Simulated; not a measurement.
# Cs2Sb2O4, PBEsol with spin-orbit coupling: a self-consistent calculation at fixed positions

Program: an electronic-structure code (development build), plane waves with its own PAW datasets. The cell matches entry 2007633 of the Crystallography Open Database, at 0.971 times its volume per atom.

## Input

Lengths are in Å, energies in eV and positions fractional. Keys for the starting density, mixing and convergence are left out.

```yaml
crystal:
  lattice:
    - [4.01089, 4.837641, 0.0]
    - [4.01089, -4.837641, 0.0]
    - [2.917446, 0.0, -4.687073]
  atoms:
    - { symbol: Cs, position: [0.64782, 0.35218, 0.75] }
    - { symbol: Cs, position: [0.35218, 0.64782, 0.25] }
    - { symbol: Sb, position: [0.08025, 0.91975, 0.75] }
    - { symbol: Sb, position: [0.91975, 0.08025, 0.25] }
    - { symbol: O, position: [0.7868, 0.8742, 0.7015] }
    - { symbol: O, position: [0.1258, 0.2132, 0.7985] }
    - { symbol: O, position: [0.2132, 0.1258, 0.2985] }
    - { symbol: O, position: [0.8742, 0.7868, 0.2015] }
kpoints:
  mp_grid: { grid: [3, 3, 4], shift: [0.5, 0.5, 0.0] }
magnetization:
  noncollinear: true
  spin_orbit: true
scf:
  occupations: { method: fermi_dirac }
hamiltonian:
  pseudopotentials: { kind: paw_fr }
  xc: pbesol
basis:
  ecutwfc: 420
```

## Result

- Free energy: -26246.0654 eV per cell, -3280.7582 eV per atom (its zero depends on the PAW datasets)
- Energy extrapolated to zero smearing: -26246.0654 eV per cell
- Valence electrons: 72
- k-points at the start of the run: 14
- Spin: spinor wavefunctions, with every site's spin moment under 0.01 μB

Electrons near each atom are the smooth valence density's integral over a sphere (radii in Å: Cs 1.40, Sb 1.40, O 0.95). The spheres may overlap, only waves up to 11 Å⁻¹ are summed, and the values aren't ionic charges.

| Atom | Electrons |
|---|---|
| Cs 1 | 6.70 |
| Cs 2 | 6.70 |
| Sb 3 | 13.60 |
| Sb 4 | 13.60 |
| O 5 | 5.71 |
| O 6 | 5.71 |
| O 7 | 5.71 |
| O 8 | 5.71 |

Long-wave Fourier components of the smooth valence density, as the integral over the cell of the density times exp(-iG·r), in electrons:

| h k l | d, Å | Re | Im |
|---|---|---|---|
| 0 1 0 | 5.569 | 24.6 | 0.00 |
| 1 0 0 | 5.569 | 24.6 | 0.00 |
| 1 -1 0 | 4.838 | 27.8 | 0.00 |
| 0 1 1 | 4.732 | -1.20 | 0.00 |
| 1 0 1 | 4.732 | 1.20 | 0.00 |
| 1 1 0 | 3.405 | 16.5 | 0.00 |
| 1 -1 1 | 3.366 | 13.7 | 0.00 |
| 1 -1 -1 | 3.366 | -13.7 | 0.00 |
| 0 2 1 | 3.039 | -28.4 | 0.00 |
| 2 0 1 | 3.039 | 28.4 | 0.00 |
| 0 1 -1 | 3.003 | 0.40 | 0.00 |
| 1 0 -1 | 3.003 | -0.40 | 0.00 |
| 1 -2 0 | 2.915 | 11.7 | 0.00 |
| 2 -1 0 | 2.915 | 11.7 | 0.00 |

This state isn't known to be the ground state.
